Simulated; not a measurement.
# Na2F2, PBE: a self-consistent calculation at fixed positions

Program: an electronic-structure code (development build), plane waves with its own PAW datasets. The cell is strained, with displaced atoms. It was generated, and needn't be a real material.

## Input

Lengths are in Å, energies in eV and positions fractional. Keys for the starting density, mixing and convergence are left out.

```yaml
crystal:
  lattice:
    - [-2.25821, 4.505744, 2.232762]
    - [2.28181, -0.003035, 2.262432]
    - [2.270435, 2.254815, 0.00834]
  atoms:
    - { symbol: Na, position: [0.003795, 0.948241, 0.011112] }
    - { symbol: Na, position: [0.494209, 0.469956, 0.032881] }
    - { symbol: F, position: [0.244263, 0.736751, 0.506019] }
    - { symbol: F, position: [0.764983, 0.223981, 0.482115] }
kpoints:
  mp_grid: { grid: [4, 7, 7], shift: [0.5, 0.5, 0.5] }
magnetization:
  spin_polarized: false
scf:
  occupations: { method: methfessel_paxton, width: 0.0711 }
  lower_state_search: "off"
hamiltonian:
  pseudopotentials: { kind: paw }
  xc: pbe
basis:
  ecutwfc: 420
```

## Result

- Free energy: -4594.6834 eV per cell, -1148.6708 eV per atom (its zero depends on the PAW datasets)
- Energy extrapolated to zero smearing: -4594.6834 eV per cell
- Valence electrons: 32
- k-points at the start of the run: 98
- Spin: not polarised

Electrons near each atom are the smooth valence density's integral over a sphere (radii in Å: Na 1.40, F 0.96). The spheres may overlap, only waves up to 11 Å⁻¹ are summed, and the values aren't ionic charges.

| Atom | Electrons |
|---|---|
| Na 1 | 8.64 |
| Na 2 | 8.52 |
| F 3 | 6.75 |
| F 4 | 6.74 |

Long-wave Fourier components of the smooth valence density, as its integral over the cell times exp(-iG·r), in electrons:

| h k l | d, Å | Re | Im |
|---|---|---|---|
| 1 0 0 | 5.193 | 0.88 | -0.49 |
| 0 1 1 | 2.741 | -1.41 | 1.54 |
| 0 1 0 | 2.727 | 0.20 | 0.90 |
| 1 0 1 | 2.720 | 0.17 | 0.49 |
| 1 -1 0 | 2.619 | 2.06 | -1.56 |
| 1 1 1 | 2.614 | 2.27 | 0.22 |
| 0 0 1 | 2.602 | 2.23 | -2.11 |
| 2 0 0 | 2.596 | 2.43 | 0.74 |
| 1 -1 -1 | 2.270 | 20.2 | -2.99 |
| 2 0 1 | 2.255 | 20.6 | -1.64 |
| 1 1 0 | 2.251 | 20.2 | 3.86 |
| 2 -1 0 | 2.080 | -1.73 | -1.11 |
| 2 1 1 | 2.069 | -0.23 | 0.82 |
| 1 0 -1 | 2.065 | -0.99 | -0.99 |

This state isn't known to be the ground state.
